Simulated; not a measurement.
# HSiGaY, a composed functional: a self-consistent calculation at fixed positions

Program: an electronic-structure code (development build), plane waves with its own PAW datasets. The cell is a known structure type with other elements put in, then strained and with its atoms displaced. It was generated, and needn't be a real material.

## Input

Lengths are in Å, energies in eV and positions fractional. Keys for the starting density, mixing and convergence are left out.

```yaml
crystal:
  lattice:
    - [4.07135, 0.005204, -0.000401]
    - [-2.031168, 3.489952, 0.016267]
    - [-0.000466, 0.021598, 4.659991]
  atoms:
    - { symbol: H, position: [0.671522, 0.340327, 0.905552] }
    - { symbol: Si, position: [0.328945, 0.639129, 0.441641] }
    - { symbol: Ga, position: [0.700127, 0.378259, 0.532063] }
    - { symbol: "Y", position: [0.047034, 0.033882, 0.987888] }
kpoints:
  mp_grid: { grid: [5, 5, 4], shift: [0.0, 0.5, 0.0] }
magnetization:
  spin_polarized: false
scf:
  occupations: { method: fermi_dirac }
  lower_state_search: "off"
hamiltonian:
  pseudopotentials: { kind: paw }
  xc: { exchange: rpbe, correlation: vwn5 }
basis:
  ecutwfc: 420
```

## Result

- Free energy: -8393.4965 eV per cell, -2098.3741 eV per atom (its zero depends on the PAW datasets)
- Energy extrapolated to zero smearing: -8393.4683 eV per cell
- Valence electrons: 29
- k-points at the start of the run: 51
- Spin: not polarised

Electrons near each atom are the smooth valence density's integral over a sphere (radii in Å: H 0.66, Si 1.40, Ga 1.40, Y 1.40). The spheres may overlap, only waves up to 11 Å⁻¹ are summed, and the values aren't ionic charges.

| Atom | Electrons |
|---|---|
| H 1 | 0.73 |
| Si 2 | 3.59 |
| Ga 3 | 12.51 |
| Y 4 | 8.84 |

Long-wave Fourier components of the smooth valence density, as its integral over the cell times exp(-iG·r), in electrons:

| h k l | d, Å | Re | Im |
|---|---|---|---|
| 0 0 1 | 4.660 | -4.65 | 2.35 |
| 1 0 0 | 3.521 | 1.66 | 6.78 |
| 1 -1 0 | 3.514 | 0.82 | -8.52 |
| 0 1 0 | 3.492 | -2.64 | -7.53 |
| 1 0 1 | 2.816 | 5.18 | -8.55 |
| 1 -1 -1 | 2.812 | 6.32 | 6.49 |
| 0 1 1 | 2.807 | 13.0 | 2.92 |
| 1 0 -1 | 2.803 | 9.55 | -8.13 |
| 1 -1 1 | 2.799 | 10.8 | 5.60 |
| 0 1 -1 | 2.782 | 9.22 | 4.66 |
| 0 0 2 | 2.330 | 11.4 | -1.75 |
| 2 -1 0 | 2.036 | 10.3 | -2.07 |
| 1 1 0 | 2.023 | 9.22 | -4.73 |
| 1 -2 0 | 2.019 | 9.95 | 2.81 |

This state isn't known to be the ground state.
